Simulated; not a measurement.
# Cl6Mg3O6Ba2SbBi, PBE: a self-consistent calculation at fixed positions

Program: an electronic-structure code (development build), plane waves with its own PAW datasets. The cell is a stack of two films. It was generated, and needn't be a real material.

## Input

Lengths are in Å, energies in eV and positions fractional. Keys for the starting density, mixing and convergence are left out.

```yaml
crystal:
  lattice:
    - [5.874114, 0.013316, -0.022536]
    - [0.013755, 6.139854, 0.006426]
    - [-0.039168, 0.010812, 10.330748]
  atoms:
    - { symbol: Cl, position: [0.387819, 0.596325, 0.098715] }
    - { symbol: Cl, position: [0.399518, 0.087868, 0.265915] }
    - { symbol: Cl, position: [0.400153, 0.58781, 0.443054] }
    - { symbol: Cl, position: [0.941062, 0.923609, 0.088214] }
    - { symbol: Cl, position: [0.956944, 0.42909, 0.263133] }
    - { symbol: Cl, position: [0.936474, 0.921301, 0.432997] }
    - { symbol: Mg, position: [0.171167, 0.26479, 0.087912] }
    - { symbol: Mg, position: [0.184646, 0.759428, 0.268466] }
    - { symbol: Mg, position: [0.166784, 0.246381, 0.450837] }
    - { symbol: O, position: [0.72709, 0.780885, 0.673875] }
    - { symbol: O, position: [0.494552, 0.06037, 0.844337] }
    - { symbol: O, position: [0.462639, 0.613209, 0.875161] }
    - { symbol: O, position: [0.232531, 0.338066, 0.64961] }
    - { symbol: O, position: [0.956104, 0.569642, 0.882115] }
    - { symbol: O, position: [0.99447, 0.038811, 0.847455] }
    - { symbol: Ba, position: [0.247629, 0.818046, 0.665416] }
    - { symbol: Ba, position: [0.724135, 0.320791, 0.657215] }
    - { symbol: Sb, position: [0.73203, 0.797004, 0.860833] }
    - { symbol: Bi, position: [0.228723, 0.312205, 0.861959] }
kpoints:
  mp_grid: { grid: [3, 3, 2], shift: [0.0, 0.0, 0.0] }
magnetization:
  spin_polarized: false
scf:
  occupations: { method: fermi_dirac }
  lower_state_search: "off"
hamiltonian:
  pseudopotentials: { kind: paw }
  xc: pbe
basis:
  ecutwfc: 420
```

## Result

- Free energy: -46447.1460 eV per cell, -2444.5866 eV per atom (its zero depends on the PAW datasets)
- Energy extrapolated to zero smearing: -46447.1444 eV per cell
- Valence electrons: 158
- k-points at the start of the run: 10
- Spin: not polarised

Electrons near each atom are the smooth valence density's integral over a sphere (radii in Å: Cl 1.28, Mg 1.40, O 0.95, Ba 1.40, Sb 1.40, Bi 1.40). The spheres may overlap, only waves up to 11 Å⁻¹ are summed, and the values aren't ionic charges.

| Atom | Electrons |
|---|---|
| Cl 1 | 6.32 |
| Cl 2 | 6.29 |
| Cl 3 | 6.32 |
| Cl 4 | 6.27 |
| Cl 5 | 6.30 |
| Cl 6 | 6.28 |
| Mg 7 | 9.22 |
| Mg 8 | 9.26 |
| Mg 9 | 9.02 |
| O 10 | 5.67 |
| O 11 | 5.63 |
| O 12 | 5.69 |
| O 13 | 5.60 |
| O 14 | 5.69 |
| O 15 | 5.65 |
| Ba 16 | 7.41 |
| Ba 17 | 7.33 |
| Sb 18 | 13.65 |
| Bi 19 | 12.93 |

Long-wave Fourier components of the smooth valence density, as its integral over the cell times exp(-iG·r), in electrons:

| h k l | d, Å | Re | Im |
|---|---|---|---|
| 0 0 1 | 10.331 | 13.3 | 21.6 |
| 0 1 0 | 6.140 | -1.57 | 2.09 |
| 1 0 0 | 5.874 | 13.5 | -27.6 |
| 0 1 1 | 5.283 | -2.35 | 3.37 |
| 0 1 -1 | 5.273 | 1.39 | 2.95 |
| 0 0 2 | 5.165 | -14.8 | 21.7 |
| 1 0 -1 | 5.123 | 18.0 | 12.0 |
| 1 0 1 | 5.090 | -17.2 | -7.02 |
| 1 1 0 | 4.254 | -19.4 | 2.92 |
| 1 -1 0 | 4.235 | 30.9 | 18.6 |
| 0 1 2 | 3.957 | -9.55 | -5.51 |
| 0 1 -2 | 3.949 | 1.71 | -12.0 |
| 1 1 -1 | 3.939 | -11.8 | 19.5 |
| 1 -1 -1 | 3.928 | 16.9 | -9.32 |

This state isn't known to be the ground state.
